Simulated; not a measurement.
# NbS2, PBEsol with spin-orbit coupling: a self-consistent calculation at fixed positions

Program: an electronic-structure code (development build), plane waves with its own PAW datasets. The cell is a known structure type with other elements put in, at an estimated volume. It was generated, and needn't be a real material.

## Input

Lengths are in Å, energies in eV and positions fractional. Keys for the starting density, mixing and convergence are left out.

```yaml
crystal:
  lattice:
    - [-3.275251, 0.0, 0.0]
    - [1.637625, 0.0, 11.651985]
    - [1.637625, 2.857826, 0.0]
  atoms:
    - { symbol: Nb, position: [0.0, 0.0, 0.0], spin: 1, spin_axis: [0.49719, 0.86764, 0.0] }
    - { symbol: S, position: [0.26563, 0.86326, 0.668] }
    - { symbol: S, position: [0.40237, 0.13674, 0.668] }
kpoints:
  mp_grid: { grid: [6, 2, 6], shift: [0.0, 0.5, 0.0] }
magnetization:
  noncollinear: true
  spin_orbit: true
scf:
  occupations: { method: fermi_dirac, width: 0.0148 }
hamiltonian:
  pseudopotentials: { kind: paw_fr }
  xc: pbesol
basis:
  ecutwfc: 420
```

## Result

- Free energy: -6269.5015 eV per cell, -2089.8338 eV per atom (its zero depends on the PAW datasets)
- Energy extrapolated to zero smearing: -6269.5004 eV per cell
- Valence electrons: 25
- k-points at the start of the run: 72
- Spin: spinor wavefunctions
- Total spin moment of the cell: about (0.2, 0.4, 0.0) μB

Electrons near each atom are the smooth valence density's integral over a sphere (radii in Å: Nb 1.40, S 1.32). The spheres may overlap, only waves up to 11 Å⁻¹ are summed, and the values aren't ionic charges. The spin moments are the program's own, under a smooth weight round each atom that overlaps its neighbours', so an atom can show some of a neighbour's spin and they needn't add up to the total.

| Atom | Electrons | Spin moment (x, y, z), μB |
|---|---|---|
| Nb 1 | 11.50 | 0.12, 0.21, 0.00 |
| S 2 | 5.40 | 0.02, 0.03, 0.00 |
| S 3 | 5.40 | 0.02, 0.03, 0.00 |

Long-wave Fourier components of the smooth valence density, as the integral over the cell of the density times exp(-iG·r), in electrons:

| h k l | d, Å | Re | Im |
|---|---|---|---|
| 0 1 0 | 11.652 | 19.7 | 0.00 |
| 0 2 0 | 5.826 | 9.21 | 0.00 |
| 0 3 0 | 3.884 | 2.40 | 0.00 |
| 0 4 0 | 2.913 | 1.74 | 0.00 |
| 0 0 1 | 2.858 | 4.02 | 4.18 |
| 1 0 0 | 2.821 | 4.14 | -3.68 |
| 1 -1 0 | 2.821 | 4.14 | -3.68 |
| 1 0 -1 | 2.821 | 4.14 | 3.68 |
| 1 -1 -1 | 2.821 | 4.14 | 3.68 |
| 0 1 1 | 2.776 | 4.69 | 2.61 |
| 0 1 -1 | 2.776 | 4.69 | -2.61 |
| 1 1 0 | 2.669 | 5.24 | -1.05 |
| 1 -2 0 | 2.669 | 5.24 | -1.05 |
| 1 1 -1 | 2.669 | 5.24 | 1.05 |

This state isn't known to be the ground state.
